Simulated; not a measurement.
# Cs2PdBr4, PBE: a self-consistent calculation at fixed positions

Program: an electronic-structure code (development build), plane waves with its own PAW datasets. The cell is a known structure type with other elements put in, then strained and with its atoms displaced. It was generated, and needn't be a real material.

## Input

Lengths are in Å, energies in eV and positions fractional. Keys for the starting density, mixing and convergence are left out.

```yaml
crystal:
  lattice:
    - [7.6747, -0.017698, 0.017171]
    - [-0.017698, 7.725777, 0.007781]
    - [0.010835, 0.00491, 4.873933]
  atoms:
    - { symbol: Cs, position: [0.986951, 0.446103, 0.501797] }
    - { symbol: Cs, position: [0.526064, 0.999001, 0.481817] }
    - { symbol: Pd, position: [0.032188, 0.007866, 0.000307] }
    - { symbol: Br, position: [0.189077, 0.229591, 0.959888] }
    - { symbol: Br, position: [0.758548, 0.237546, 0.037486] }
    - { symbol: Br, position: [0.792391, 0.790976, 0.009869] }
    - { symbol: Br, position: [0.236364, 0.802334, 0.957677] }
kpoints:
  mp_grid: { grid: [3, 3, 4], shift: [0.0, 0.0, 0.5] }
magnetization:
  spin_polarized: false
scf:
  occupations: { method: fermi_dirac }
  lower_state_search: "off"
hamiltonian:
  pseudopotentials: { kind: paw }
  xc: pbe
basis:
  ecutwfc: 420
```

## Result

- Free energy: -29453.9156 eV per cell, -4207.7022 eV per atom (its zero depends on the PAW datasets)
- Energy extrapolated to zero smearing: -29453.9152 eV per cell
- Valence electrons: 64
- k-points at the start of the run: 18
- Spin: not polarised

Electrons near each atom are the smooth valence density's integral over a sphere (radii in Å: Cs 1.40, Pd 1.40, Br 1.40). The spheres may overlap, only waves up to 11 Å⁻¹ are summed, and the values aren't ionic charges.

| Atom | Electrons |
|---|---|
| Cs 1 | 6.71 |
| Cs 2 | 6.70 |
| Pd 3 | 17.70 |
| Br 4 | 6.51 |
| Br 5 | 6.08 |
| Br 6 | 6.12 |
| Br 7 | 6.24 |

Long-wave Fourier components of the smooth valence density, as its integral over the cell times exp(-iG·r), in electrons:

| h k l | d, Å | Re | Im |
|---|---|---|---|
| 0 1 0 | 7.726 | 22.0 | -3.68 |
| 1 0 0 | 7.675 | 21.2 | -1.22 |
| 1 -1 0 | 5.457 | 3.55 | 0.03 |
| 1 1 0 | 5.432 | 4.48 | -6.52 |
| 0 0 1 | 4.874 | 23.5 | 0.47 |
| 0 1 1 | 4.126 | 16.4 | 0.37 |
| 1 0 1 | 4.123 | 20.5 | -2.63 |
| 0 1 -1 | 4.118 | 17.8 | 0.86 |
| 1 0 -1 | 4.106 | 13.4 | -4.53 |
| 0 2 0 | 3.863 | 6.49 | 4.45 |
| 2 0 0 | 3.837 | 6.39 | -7.08 |
| 1 -1 1 | 3.638 | 21.7 | -2.81 |
| 1 1 1 | 3.636 | 22.2 | -3.11 |
| 1 -1 -1 | 3.632 | 21.0 | -4.92 |

This state isn't known to be the ground state.
